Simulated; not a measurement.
# Pt4As8, PBE: a self-consistent calculation at fixed positions

Program: an electronic-structure code (development build), plane waves with its own PAW datasets. The cell is strained, with displaced atoms. It was generated, and needn't be a real material.

## Input

Lengths are in Å, energies in eV and positions fractional. Keys for the starting density, mixing and convergence are left out.

```yaml
crystal:
  lattice:
    - [6.111936, -0.036615, -0.070426]
    - [-0.036615, 5.843487, -0.015165]
    - [-0.070426, -0.015165, 5.915501]
  atoms:
    - { symbol: Pt, position: [0.995388, 0.992086, 0.003406] }
    - { symbol: Pt, position: [0.495529, 0.995132, 0.50455] }
    - { symbol: Pt, position: [0.503496, 0.505942, 0.005251] }
    - { symbol: Pt, position: [0.000191, 0.502814, 0.500967] }
    - { symbol: As, position: [0.38284, 0.381804, 0.387427] }
    - { symbol: As, position: [0.115172, 0.614535, 0.878981] }
    - { symbol: As, position: [0.883968, 0.109753, 0.613593] }
    - { symbol: As, position: [0.61716, 0.879182, 0.114402] }
    - { symbol: As, position: [0.615415, 0.610864, 0.615787] }
    - { symbol: As, position: [0.891582, 0.384951, 0.114362] }
    - { symbol: As, position: [0.110953, 0.88268, 0.388559] }
    - { symbol: As, position: [0.38633, 0.115192, 0.884276] }
kpoints:
  mp_grid: { grid: [3, 3, 3], shift: [0.0, 0.0, 0.0] }
magnetization:
  spin_polarized: false
scf:
  occupations: { method: fermi_dirac }
  lower_state_search: "off"
hamiltonian:
  pseudopotentials: { kind: paw }
  xc: pbe
basis:
  ecutwfc: 420
```

## Result

- Free energy: -88946.5478 eV per cell, -7412.2123 eV per atom (its zero depends on the PAW datasets)
- Energy extrapolated to zero smearing: -88946.5335 eV per cell
- Valence electrons: 192
- k-points at the start of the run: 14
- Spin: not polarised

Electrons near each atom are the smooth valence density's integral over a sphere (radii in Å: Pt 1.40, As 1.40). The spheres may overlap, only waves up to 11 Å⁻¹ are summed, and the values aren't ionic charges.

| Atom | Electrons |
|---|---|
| Pt 1 | 17.27 |
| Pt 2 | 17.28 |
| Pt 3 | 17.29 |
| Pt 4 | 17.32 |
| As 5 | 14.32 |
| As 6 | 14.37 |
| As 7 | 14.31 |
| As 8 | 14.38 |
| As 9 | 14.33 |
| As 10 | 14.32 |
| As 11 | 14.39 |
| As 12 | 14.29 |

Long-wave Fourier components of the smooth valence density, as its integral over the cell times exp(-iG·r), in electrons:

| h k l | d, Å | Re | Im |
|---|---|---|---|
| 1 0 0 | 6.110 | 0.70 | 0.34 |
| 0 0 1 | 5.914 | -0.66 | 0.52 |
| 0 1 0 | 5.843 | -0.25 | 2.44 |
| 1 0 -1 | 4.300 | -0.56 | 1.79 |
| 1 -1 0 | 4.249 | 0.95 | -0.10 |
| 1 0 1 | 4.201 | 0.01 | 0.73 |
| 1 1 0 | 4.197 | -0.68 | 0.66 |
| 0 1 -1 | 4.168 | -0.11 | 0.21 |
| 0 1 1 | 4.146 | -0.37 | 0.96 |
| 1 -1 -1 | 3.471 | 11.3 | 2.54 |
| 1 1 -1 | 3.456 | 11.8 | -0.13 |
| 1 -1 1 | 3.431 | 12.6 | -0.57 |
| 1 1 1 | 3.391 | 10.5 | -0.89 |
| 2 0 0 | 3.055 | 55.1 | 0.68 |

This state isn't known to be the ground state.
